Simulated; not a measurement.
# OsO3Ba, PBE with spin-orbit coupling: a self-consistent calculation at fixed positions

Program: an electronic-structure code (development build), plane waves with its own PAW datasets. The cell is a known structure type with other elements put in, then strained and with its atoms displaced. It was generated, and needn't be a real material.

## Input

Lengths are in Å, energies in eV and positions fractional. Keys for the starting density, mixing and convergence are left out.

```yaml
crystal:
  lattice:
    - [4.240404, -0.052113, -0.034882]
    - [-0.052113, 4.251449, 0.040744]
    - [-0.034882, 0.040744, 3.976186]
  atoms:
    - { symbol: Os, position: [0.494672, 0.49847, 0.516475] }
    - { symbol: O, position: [0.500047, 0.498834, 0.008118] }
    - { symbol: O, position: [0.997166, 0.483247, 0.5065] }
    - { symbol: O, position: [0.49385, 0.019946, 0.521044] }
    - { symbol: Ba, position: [0.999935, 0.996556, 0.026869] }
kpoints:
  mp_grid: { grid: [4, 4, 5], shift: [0.0, 0.5, 0.0] }
magnetization:
  noncollinear: true
  spin_orbit: true
scf:
  occupations: { method: methfessel_paxton, width: 0.0366 }
hamiltonian:
  pseudopotentials: { kind: paw_fr }
  xc: pbe
basis:
  ecutwfc: 420
```

## Result

- Free energy: -19071.1523 eV per cell, -3814.2305 eV per atom (its zero depends on the PAW datasets)
- Energy extrapolated to zero smearing: -19071.1522 eV per cell
- Valence electrons: 44
- k-points at the start of the run: 40
- Spin: spinor wavefunctions, with every site's spin moment under 0.01 μB

Electrons near each atom are the smooth valence density's integral over a sphere (radii in Å: Os 1.40, O 0.95, Ba 1.40). The spheres may overlap, only waves up to 11 Å⁻¹ are summed, and the values aren't ionic charges.

| Atom | Electrons |
|---|---|
| Os 1 | 14.92 |
| O 2 | 5.71 |
| O 3 | 5.64 |
| O 4 | 5.65 |
| Ba 5 | 7.38 |

Long-wave Fourier components of the smooth valence density, as the integral over the cell of the density times exp(-iG·r), in electrons:

| h k l | d, Å | Re | Im |
|---|---|---|---|
| 0 1 0 | 4.250 | -11.2 | -1.24 |
| 1 0 0 | 4.239 | -11.2 | -0.49 |
| 0 0 1 | 3.975 | -11.1 | 0.90 |
| 1 -1 0 | 3.038 | 8.03 | -0.23 |
| 1 1 0 | 2.966 | 7.68 | 0.32 |
| 0 1 1 | 2.932 | 7.65 | 0.31 |
| 1 0 -1 | 2.924 | 7.37 | 2.01 |
| 1 0 1 | 2.876 | 7.26 | -1.21 |
| 0 1 -1 | 2.875 | 7.18 | 1.91 |
| 1 -1 -1 | 2.445 | 6.34 | 0.51 |
| 1 -1 1 | 2.384 | 6.24 | -0.40 |
| 1 1 1 | 2.379 | 6.16 | -0.54 |
| 1 1 -1 | 2.375 | 6.24 | 0.35 |
| 0 2 0 | 2.125 | 16.5 | 0.06 |

A later search on this cell and these settings reached a state 1.2 meV per atom lower, so the state above isn't the ground state.
